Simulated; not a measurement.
# Ag2Sc2O4, a composed functional: a self-consistent calculation at fixed positions

Program: an electronic-structure code (development build), plane waves with its own PAW datasets. The cell matches entry 1509495 of the Crystallography Open Database, at 1.010 times its volume per atom.

## Input

Lengths are in Å, energies in eV and positions fractional. Keys for the starting density, mixing and convergence are left out.

```yaml
crystal:
  lattice:
    - [1.620388, 2.806593, 0.0]
    - [-1.620388, 2.806593, 0.0]
    - [0.0, 0.0, 12.41609]
  atoms:
    - { symbol: Ag, position: [0.3333, 0.3334, 0.25] }
    - { symbol: Ag, position: [0.6666, 0.6667, 0.75] }
    - { symbol: Sc, position: [0.0, 0.0, 0.0] }
    - { symbol: Sc, position: [0.0, 0.0, 0.5] }
    - { symbol: O, position: [0.3333, 0.3334, 0.0818] }
    - { symbol: O, position: [0.6666, 0.6667, 0.5818] }
    - { symbol: O, position: [0.3333, 0.3334, 0.4182] }
    - { symbol: O, position: [0.6667, 0.6667, 0.9182] }
kpoints:
  mp_grid: { grid: [6, 6, 2], shift: [0.0, 0.0, 0.0] }
magnetization:
  spin_polarized: false
scf:
  occupations: { method: fermi_dirac }
  lower_state_search: "off"
hamiltonian:
  pseudopotentials: { kind: paw }
  xc: { exchange: r2scan, correlation: pbe }
basis:
  ecutwfc: 500
```

## Result

- Free energy: -21772.3196 eV per cell, -2721.5399 eV per atom (its zero depends on the PAW datasets)
- Energy extrapolated to zero smearing: -21772.3196 eV per cell
- Valence electrons: 84
- k-points at the start of the run: 40
- Spin: not polarised

Electrons near each atom are the smooth valence density's integral over a sphere (radii in Å: Ag 1.40, Sc 1.40, O 0.95). The spheres may overlap, only waves up to 11 Å⁻¹ are summed, and the values aren't ionic charges.

| Atom | Electrons |
|---|---|
| Ag 1 | 18.07 |
| Ag 2 | 18.07 |
| Sc 3 | 9.92 |
| Sc 4 | 9.91 |
| O 5 | 5.77 |
| O 6 | 5.77 |
| O 7 | 5.77 |
| O 8 | 5.77 |

Long-wave Fourier components of the smooth valence density, as the integral over the cell of the density times exp(-iG·r), in electrons:

| h k l | d, Å | Re | Im |
|---|---|---|---|
| 0 0 2 | 6.208 | -3.76 | 0.00 |
| 0 0 4 | 3.104 | 30.3 | 0.00 |
| 0 1 0 | 2.807 | -8.94 | 0.01 |
| 1 0 0 | 2.807 | -8.93 | -0.01 |
| 1 1 0 | 2.807 | -8.92 | 0.00 |
| 0 1 1 | 2.737 | -27.6 | 0.01 |
| 0 1 -1 | 2.737 | 27.6 | -0.01 |
| 1 0 1 | 2.737 | -27.6 | -0.01 |
| 1 0 -1 | 2.737 | 27.6 | 0.01 |
| 1 1 1 | 2.737 | 27.6 | 0.00 |
| 1 1 -1 | 2.737 | -27.6 | 0.00 |
| 0 1 2 | 2.557 | 17.8 | 0.00 |
| 0 1 -2 | 2.557 | 17.8 | 0.00 |
| 1 0 2 | 2.557 | 17.8 | 0.00 |

This state isn't known to be the ground state.
